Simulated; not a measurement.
# Cu2FeC6N6, r2SCAN: a self-consistent calculation at fixed positions

Program: an electronic-structure code (development build), plane waves with its own PAW datasets. The cell is a slab in vacuum. It was generated, and needn't be a real material.

## Input

Lengths are in Å, energies in eV and positions fractional. Keys for the starting density, mixing and convergence are left out.

```yaml
crystal:
  lattice:
    - [6.937897, 0.0, 0.0]
    - [-0.196423, -9.847282, 0.0]
    - [0.0, 0.0, 13.797886]
  atoms:
    - { symbol: Cu, position: [0.101786, 0.596444, 0.05298] }
    - { symbol: Cu, position: [0.590408, 0.338761, 0.048987] }
    - { symbol: Fe, position: [0.118573, 0.093873, 0.043014] }
    - { symbol: C, position: [0.275523, 0.094813, 0.142543] }
    - { symbol: C, position: [0.094432, 0.915873, 0.050408] }
    - { symbol: C, position: [0.394944, 0.592278, 0.21483] }
    - { symbol: C, position: [0.097305, 0.283191, 0.044014] }
    - { symbol: C, position: [0.910003, 0.108412, 0.143383] }
    - { symbol: C, position: [0.788632, 0.588036, 0.205524] }
    - { symbol: "N", position: [0.410096, 0.093277, 0.208959] }
    - { symbol: "N", position: [0.111897, 0.777212, 0.044356] }
    - { symbol: "N", position: [0.267612, 0.595181, 0.149837] }
    - { symbol: "N", position: [0.094471, 0.408078, 0.051642] }
    - { symbol: "N", position: [0.781962, 0.099616, 0.199267] }
    - { symbol: "N", position: [0.915689, 0.606902, 0.148332] }
kpoints:
  mp_grid: { grid: [3, 2, 1], shift: [0.0, 0.0, 0.0] }
magnetization:
  spin_polarized: false
scf:
  occupations: { method: fermi_dirac, width: 0.015 }
  lower_state_search: "off"
hamiltonian:
  pseudopotentials: { kind: paw }
  xc: r2scan
basis:
  ecutwfc: 500
```

## Result

- Free energy: -21545.4825 eV per cell, -1436.3655 eV per atom (its zero depends on the PAW datasets)
- Energy extrapolated to zero smearing: -21545.4783 eV per cell
- Valence electrons: 108
- k-points at the start of the run: 4
- Spin: not polarised

Electrons near each atom are the smooth valence density's integral over a sphere (radii in Å: Cu 1.40, Fe 1.40, C 1.06, N 1.02). The spheres may overlap, only waves up to 11 Å⁻¹ are summed, and the values aren't ionic charges.

| Atom | Electrons |
|---|---|
| Cu 1 | 19.94 |
| Cu 2 | 17.64 |
| Fe 3 | 16.89 |
| C 4 | 4.26 |
| C 5 | 4.02 |
| C 6 | 4.00 |
| C 7 | 4.39 |
| C 8 | 4.51 |
| C 9 | 4.26 |
| N 10 | 4.86 |
| N 11 | 4.98 |
| N 12 | 5.24 |
| N 13 | 5.23 |
| N 14 | 5.18 |
| N 15 | 5.32 |

Long-wave Fourier components of the smooth valence density, as its integral over the cell times exp(-iG·r), in electrons:

| h k l | d, Å | Re | Im |
|---|---|---|---|
| 0 0 1 | 13.798 | 82.3 | -52.5 |
| 0 1 0 | 9.847 | -12.7 | -13.3 |
| 0 1 1 | 8.015 | -15.7 | -7.71 |
| 0 1 -1 | 8.015 | -8.05 | -16.9 |
| 1 0 0 | 6.936 | 24.4 | -21.2 |
| 0 0 2 | 6.899 | 35.8 | -62.5 |
| 1 0 1 | 6.197 | 18.6 | -27.1 |
| 1 0 -1 | 6.197 | 30.3 | -13.9 |
| 1 -1 0 | 5.725 | -7.44 | -18.5 |
| 0 1 2 | 5.650 | -15.6 | -1.39 |
| 0 1 -2 | 5.650 | -2.99 | -18.7 |
| 1 1 0 | 5.618 | 12.3 | 12.6 |
| 1 -1 1 | 5.288 | -10.7 | -12.6 |
| 1 -1 -1 | 5.288 | 0.18 | -22.1 |

This state isn't known to be the ground state.
